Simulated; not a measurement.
# CsCd4As3, PBEsol: a self-consistent calculation at fixed positions

Program: an electronic-structure code (development build), plane waves with its own PAW datasets. The cell is strained, with displaced atoms. It was generated, and needn't be a real material.

## Input

Lengths are in Å, energies in eV and positions fractional. Keys for the starting density, mixing and convergence are left out.

```yaml
crystal:
  lattice:
    - [4.556287, 0.049466, 0.01964]
    - [0.049466, 4.55573, -0.027796]
    - [0.047091, -0.066646, 10.521133]
  atoms:
    - { symbol: Cs, position: [0.982814, 0.991625, 0.501328] }
    - { symbol: Cd, position: [0.006053, 0.495897, 0.167456] }
    - { symbol: Cd, position: [0.50583, 0.005177, 0.165352] }
    - { symbol: Cd, position: [0.010106, 0.484696, 0.83867] }
    - { symbol: Cd, position: [0.5004, 0.990999, 0.835736] }
    - { symbol: As, position: [0.484277, 0.494588, 0.30405] }
    - { symbol: As, position: [0.504979, 0.522755, 0.707326] }
    - { symbol: As, position: [0.993268, 0.001692, 0.000632] }
kpoints:
  mp_grid: { grid: [4, 4, 2], shift: [0.5, 0.5, 0.0] }
magnetization:
  spin_polarized: false
scf:
  occupations: { method: fermi_dirac }
  lower_state_search: "off"
hamiltonian:
  pseudopotentials: { kind: paw }
  xc: pbesol
basis:
  ecutwfc: 420
```

## Result

- Free energy: -52762.9448 eV per cell, -6595.3681 eV per atom (its zero depends on the PAW datasets)
- Energy extrapolated to zero smearing: -52762.9439 eV per cell
- Valence electrons: 134
- k-points at the start of the run: 16
- Spin: not polarised

Electrons near each atom are the smooth valence density's integral over a sphere (radii in Å: Cs 1.40, Cd 1.40, As 1.40). The spheres may overlap, only waves up to 11 Å⁻¹ are summed, and the values aren't ionic charges.

| Atom | Electrons |
|---|---|
| Cs 1 | 6.68 |
| Cd 2 | 18.74 |
| Cd 3 | 18.74 |
| Cd 4 | 18.76 |
| Cd 5 | 18.78 |
| As 6 | 14.02 |
| As 7 | 14.08 |
| As 8 | 14.04 |

Long-wave Fourier components of the smooth valence density, as its integral over the cell times exp(-iG·r), in electrons:

| h k l | d, Å | Re | Im |
|---|---|---|---|
| 0 0 1 | 10.520 | 37.1 | -0.13 |
| 0 0 2 | 5.260 | -35.3 | 2.07 |
| 1 0 0 | 4.555 | -7.25 | -0.77 |
| 0 1 0 | 4.555 | -7.07 | -0.11 |
| 0 1 -1 | 4.199 | 16.6 | -1.67 |
| 1 0 1 | 4.194 | 13.7 | -0.84 |
| 1 0 -1 | 4.167 | 15.1 | 0.37 |
| 0 1 1 | 4.161 | 11.9 | -1.38 |
| 0 0 3 | 3.507 | -34.4 | 0.11 |
| 0 1 -2 | 3.465 | 31.7 | 1.56 |
| 1 0 2 | 3.459 | 34.5 | 0.86 |
| 1 0 -2 | 3.428 | 31.0 | 2.81 |
| 0 1 2 | 3.422 | 33.1 | -2.19 |
| 1 1 0 | 3.257 | -21.4 | 0.38 |

This state isn't known to be the ground state.
